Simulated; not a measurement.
# Bi6Tb2, r2SCAN +U: a self-consistent calculation at fixed positions

Program: an electronic-structure code (development build), plane waves with its own PAW datasets. The cell is disordered. It was generated, and needn't be a real material.

## Input

Lengths are in Å, energies in eV and positions fractional. Keys for the starting density, mixing and convergence are left out.

```yaml
crystal:
  lattice:
    - [5.845314, -1.360503, -0.300686]
    - [2.099547, 6.037201, 1.145548]
    - [-0.036415, -1.18036, 6.18925]
  atoms:
    - { symbol: Bi, position: [0.195698, 0.794089, 0.393614] }
    - { symbol: Bi, position: [0.637138, 0.874974, 0.6052] }
    - { symbol: Bi, position: [0.900241, 0.4772, 0.697611] }
    - { symbol: Bi, position: [0.094942, 0.832794, 0.916842] }
    - { symbol: Bi, position: [0.03916, 0.215191, 0.226135] }
    - { symbol: Bi, position: [0.48815, 0.0858, 0.034803] }
    - { symbol: Tb, position: [0.637991, 0.58903, 0.139451] }
    - { symbol: Tb, position: [0.40872, 0.345033, 0.581364] }
kpoints:
  mp_grid: { grid: [3, 3, 3], shift: [0.0, 0.5, 0.0] }
magnetization:
  spin_polarized: false
scf:
  occupations: { method: fermi_dirac }
hamiltonian:
  pseudopotentials: { kind: paw }
  xc: r2scan
  hubbard:
    projectors: all-electron-ortho-atomic
    sites: [{ species: Tb, l: f, u_eff: 4.59 }]
basis:
  ecutwfc: 500
```

## Result

- Free energy: -94367.8304 eV per cell, -11795.9788 eV per atom (its zero depends on the PAW datasets)
- Energy extrapolated to zero smearing: -94367.6976 eV per cell
- Valence electrons: 128
- k-points at the start of the run: 14
- Spin: not polarised

Electrons near each atom are the smooth valence density's integral over a sphere (radii in Å: Bi 1.40, Tb 1.40). The spheres may overlap, only waves up to 11 Å⁻¹ are summed, and the values aren't ionic charges.

| Atom | Electrons |
|---|---|
| Bi 1 | 12.93 |
| Bi 2 | 12.94 |
| Bi 3 | 12.98 |
| Bi 4 | 12.89 |
| Bi 5 | 12.92 |
| Bi 6 | 12.93 |
| Tb 7 | 16.66 |
| Tb 8 | 16.70 |

Eigenvalues of the Hubbard occupation matrices (for one spin):

- Tb 7 4f: 0.01 0.02 0.10 1.00 1.00 1.00 1.00
- Tb 8 4f: 0.01 0.02 0.09 1.00 1.00 1.00 1.00

Long-wave Fourier components of the smooth valence density, as its integral over the cell times exp(-iG·r), in electrons:

| h k l | d, Å | Re | Im |
|---|---|---|---|
| 0 1 0 | 6.464 | -3.36 | 6.59 |
| 0 0 1 | 6.300 | -2.60 | -1.63 |
| 1 0 0 | 5.981 | -7.95 | -2.34 |
| 1 1 0 | 4.615 | -5.79 | -7.30 |
| 0 1 -1 | 4.515 | 10.0 | 6.30 |
| 0 1 1 | 4.508 | 7.16 | -0.86 |
| 1 0 -1 | 4.364 | 8.06 | 7.49 |
| 1 0 1 | 4.312 | -1.55 | 6.31 |
| 1 -1 0 | 4.196 | 4.64 | -17.3 |
| 1 1 -1 | 3.742 | 23.2 | 0.92 |
| 1 1 1 | 3.704 | -18.6 | -25.6 |
| 1 -1 -1 | 3.504 | -8.22 | -2.70 |
| 1 -1 1 | 3.480 | 4.31 | -20.7 |
| 0 2 0 | 3.232 | -6.25 | 12.2 |

This state isn't known to be the ground state.
